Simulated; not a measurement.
# Rh2Mg2O8, a composed functional: a self-consistent calculation at fixed positions

Program: an electronic-structure code (development build), plane waves with its own PAW datasets. The cell is a known structure type with other elements put in, at an estimated volume. It was generated, and needn't be a real material.

## Input

Lengths are in Å, energies in eV and positions fractional. Keys for the starting density, mixing and convergence are left out.

```yaml
crystal:
  lattice:
    - [-3.23712644, 3.23712644, 2.88398538]
    - [3.23712644, -3.23712644, 2.88398538]
    - [3.23712644, 3.23712644, -2.88398538]
  atoms:
    - { symbol: Rh, position: [0.0, 0.0, 0.0] }
    - { symbol: Rh, position: [0.75, 0.25, 0.5] }
    - { symbol: Mg, position: [0.5, 0.5, 0.0] }
    - { symbol: Mg, position: [0.25, 0.75, 0.5] }
    - { symbol: O, position: [0.54, 0.34, 0.2] }
    - { symbol: O, position: [0.09, 0.39, 0.3] }
    - { symbol: O, position: [0.14, 0.34, 0.8] }
    - { symbol: O, position: [0.09, 0.79, 0.7] }
    - { symbol: O, position: [0.21, 0.91, 0.3] }
    - { symbol: O, position: [0.66, 0.46, 0.8] }
    - { symbol: O, position: [0.61, 0.91, 0.7] }
    - { symbol: O, position: [0.66, 0.86, 0.2] }
kpoints:
  mp_grid: { grid: [4, 4, 4], shift: [0.5, 0.5, 0.5] }
magnetization:
  spin_polarized: false
scf:
  occupations: { method: fermi_dirac }
  lower_state_search: "off"
hamiltonian:
  pseudopotentials: { kind: paw }
  xc: { exchange: { slater: 0.9, pbe: 0.1 }, correlation: pbe }
basis:
  ecutwfc: 420
```

## Result

- Free energy: -20650.9955 eV per cell, -1720.9163 eV per atom (its zero depends on the PAW datasets)
- Energy extrapolated to zero smearing: -20650.8027 eV per cell
- Valence electrons: 102
- k-points at the start of the run: 11
- Spin: not polarised

Electrons near each atom are the smooth valence density's integral over a sphere (radii in Å: Rh 1.40, Mg 1.40, O 0.95). The spheres may overlap, only waves up to 11 Å⁻¹ are summed, and the values aren't ionic charges.

| Atom | Electrons |
|---|---|
| Rh 1 | 16.28 |
| Rh 2 | 16.28 |
| Mg 3 | 14.32 |
| Mg 4 | 14.32 |
| O 5 | 5.59 |
| O 6 | 5.59 |
| O 7 | 5.59 |
| O 8 | 5.59 |
| O 9 | 5.59 |
| O 10 | 5.59 |
| O 11 | 5.59 |
| O 12 | 5.59 |

Long-wave Fourier components of the smooth valence density, as its integral over the cell times exp(-iG·r), in electrons:

| h k l | d, Å | Re | Im |
|---|---|---|---|
| 0 1 0 | 4.307 | 3.58 | -3.58 |
| 0 1 -1 | 4.307 | 3.58 | 3.58 |
| 1 0 0 | 4.307 | 3.58 | 3.58 |
| 1 0 -1 | 4.307 | 3.58 | -3.58 |
| 1 -1 1 | 3.237 | 40.1 | 0.00 |
| 1 -1 -1 | 3.237 | 40.1 | 0.00 |
| 2 -1 -1 | 2.588 | -2.93 | -2.93 |
| 0 1 1 | 2.588 | -2.93 | -2.93 |
| 0 1 -2 | 2.588 | -2.93 | 2.93 |
| 1 0 1 | 2.588 | -2.93 | 2.93 |
| 1 0 -2 | 2.588 | -2.93 | -2.93 |
| 1 -2 0 | 2.588 | -2.93 | 2.93 |
| 1 -2 1 | 2.588 | -2.93 | -2.93 |
| 2 -1 0 | 2.588 | -2.93 | 2.93 |

This state isn't known to be the ground state.
